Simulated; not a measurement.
# Pb2Se2O6, r2SCAN: a self-consistent calculation at fixed positions

Program: an electronic-structure code (development build), plane waves with its own PAW datasets. The cell is strained, with displaced atoms. It was generated, and needn't be a real material.

## Input

Lengths are in Å, energies in eV and positions fractional. Keys for the starting density, mixing and convergence are left out.

```yaml
crystal:
  lattice:
    - [4.56083, 0.013328, -0.001196]
    - [0.016174, 5.638586, 0.018946]
    - [-1.898166, 0.016309, 6.355014]
  atoms:
    - { symbol: Pb, position: [0.655662, 0.270339, 0.275077] }
    - { symbol: Pb, position: [0.40723, 0.75087, 0.678482] }
    - { symbol: Se, position: [0.027816, 0.718312, 0.144446] }
    - { symbol: Se, position: [0.932429, 0.228345, 0.836822] }
    - { symbol: O, position: [0.684887, 0.745953, 0.104459] }
    - { symbol: O, position: [0.274573, 0.22659, 0.86999] }
    - { symbol: O, position: [0.221724, 0.509321, 0.333674] }
    - { symbol: O, position: [0.83039, 0.012557, 0.678269] }
    - { symbol: O, position: [0.885083, 0.472141, 0.660761] }
    - { symbol: O, position: [0.247147, 0.95268, 0.328922] }
kpoints:
  mp_grid: { grid: [4, 3, 3], shift: [0.5, 0.5, 0.0] }
magnetization:
  spin_polarized: false
scf:
  occupations: { method: fermi_dirac, width: 0.069 }
  lower_state_search: "off"
hamiltonian:
  pseudopotentials: { kind: paw }
  xc: r2scan
basis:
  ecutwfc: 500
```

## Result

- Free energy: -38202.0899 eV per cell, -3820.2090 eV per atom (its zero depends on the PAW datasets)
- Energy extrapolated to zero smearing: -38202.0899 eV per cell
- Valence electrons: 96
- k-points at the start of the run: 18
- Spin: not polarised

Electrons near each atom are the smooth valence density's integral over a sphere (radii in Å: Pb 1.40, Se 1.40, O 0.95). The spheres may overlap, only waves up to 11 Å⁻¹ are summed, and the values aren't ionic charges.

| Atom | Electrons |
|---|---|
| Pb 1 | 11.69 |
| Pb 2 | 11.74 |
| Se 3 | 17.03 |
| Se 4 | 17.92 |
| O 5 | 5.98 |
| O 6 | 6.03 |
| O 7 | 5.72 |
| O 8 | 5.91 |
| O 9 | 5.70 |
| O 10 | 5.61 |

Long-wave Fourier components of the smooth valence density, as the integral over the cell of the density times exp(-iG·r), in electrons:

| h k l | d, Å | Re | Im |
|---|---|---|---|
| 0 0 1 | 6.354 | 6.54 | 0.71 |
| 0 1 0 | 5.638 | -1.71 | 0.54 |
| 1 0 0 | 4.370 | 15.1 | 2.88 |
| 0 1 1 | 4.232 | 12.4 | 4.45 |
| 1 0 -1 | 4.207 | 14.9 | 0.36 |
| 0 1 -1 | 4.203 | -11.1 | -6.87 |
| 1 1 0 | 3.466 | 9.37 | -3.15 |
| 1 -1 0 | 3.441 | -14.1 | 4.13 |
| 1 1 -1 | 3.376 | -32.1 | 2.68 |
| 1 -1 -1 | 3.367 | 36.5 | -6.91 |
| 1 0 1 | 3.198 | 6.72 | 6.63 |
| 0 0 2 | 3.177 | -28.8 | -4.32 |
| 1 0 -2 | 3.013 | -13.6 | -1.68 |
| 0 2 0 | 2.819 | -25.4 | -3.68 |

This state isn't known to be the ground state.
